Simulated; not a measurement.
# F6MnSn, r2SCAN: a self-consistent calculation at fixed positions

Program: an electronic-structure code (development build), plane waves with its own PAW datasets. The cell is a known structure type with other elements put in, then strained and with its atoms displaced. It was generated, and needn't be a real material.

## Input

Lengths are in Å, energies in eV and positions fractional. Keys for the starting density, mixing and convergence are left out.

```yaml
crystal:
  lattice:
    - [5.080678, -0.030001, -0.083487]
    - [-2.56632, 4.432806, 0.010512]
    - [-0.057667, -2.977592, 4.585039]
  atoms:
    - { symbol: F, position: [0.346403, 0.165503, 0.235736] }
    - { symbol: F, position: [0.979987, 0.382796, 0.258764] }
    - { symbol: F, position: [0.824521, 0.816932, 0.261508] }
    - { symbol: F, position: [0.597829, 0.779313, 0.742736] }
    - { symbol: F, position: [0.966975, 0.544458, 0.777641] }
    - { symbol: F, position: [0.177106, 0.142978, 0.706422] }
    - { symbol: Mn, position: [0.510862, 0.068768, 0.543599] }
    - { symbol: Sn, position: [0.94136, 0.984965, 0.969339] }
kpoints:
  mp_grid: { grid: [4, 5, 4], shift: [0.0, 0.5, 0.0] }
magnetization:
  spin_polarized: true
scf:
  occupations: { method: fermi_dirac }
hamiltonian:
  pseudopotentials: { kind: paw }
  xc: r2scan
basis:
  ecutwfc: 500
```

## Result

- Free energy: -14801.1663 eV per cell, -1850.1458 eV per atom (its zero depends on the PAW datasets)
- Energy extrapolated to zero smearing: -14801.1663 eV per cell
- Valence electrons: 71
- k-points at the start of the run: 42
- Spin: collinear
- Total spin moment of the cell: about 5.0 μB

Electrons near each atom are the smooth valence density's integral over a sphere (radii in Å: F 0.96, Mn 1.40, Sn 1.40). The spheres may overlap, only waves up to 11 Å⁻¹ are summed, and the values aren't ionic charges. The spin moments are the program's own, from other spheres that don't overlap.

| Atom | Electrons | Spin moment, μB |
|---|---|---|
| F 1 | 6.77 | 0.02 |
| F 2 | 6.82 | 0.01 |
| F 3 | 6.72 | 0.01 |
| F 4 | 7.05 | 0.01 |
| F 5 | 6.75 | 0.04 |
| F 6 | 6.75 | 0.04 |
| Mn 7 | 13.71 | 4.19 |
| Sn 8 | 14.11 | 0.00 |

Long-wave Fourier components of the smooth valence density, as its integral over the cell times exp(-iG·r), in electrons:

| h k l | d, Å | Re | Im |
|---|---|---|---|
| 0 0 1 | 4.562 | -2.75 | 4.81 |
| 1 -1 0 | 4.238 | 5.51 | -2.61 |
| 0 1 -1 | 4.222 | 3.32 | 3.75 |
| 1 0 0 | 4.129 | 6.69 | 4.88 |
| 1 0 -1 | 3.750 | 18.2 | 6.42 |
| 0 1 0 | 3.687 | 19.5 | -4.78 |
| 1 -1 1 | 3.680 | 13.2 | 3.31 |
| 1 -1 -1 | 2.736 | 16.3 | 6.08 |
| 0 1 -2 | 2.724 | 20.1 | 3.28 |
| 1 0 1 | 2.651 | 16.3 | -0.36 |
| 1 -2 1 | 2.561 | -0.95 | 11.9 |
| 2 -1 0 | 2.539 | 0.66 | 3.91 |
| 1 1 -1 | 2.534 | 7.77 | 0.39 |
| 1 0 -2 | 2.359 | -4.11 | -7.27 |

This state isn't known to be the ground state.
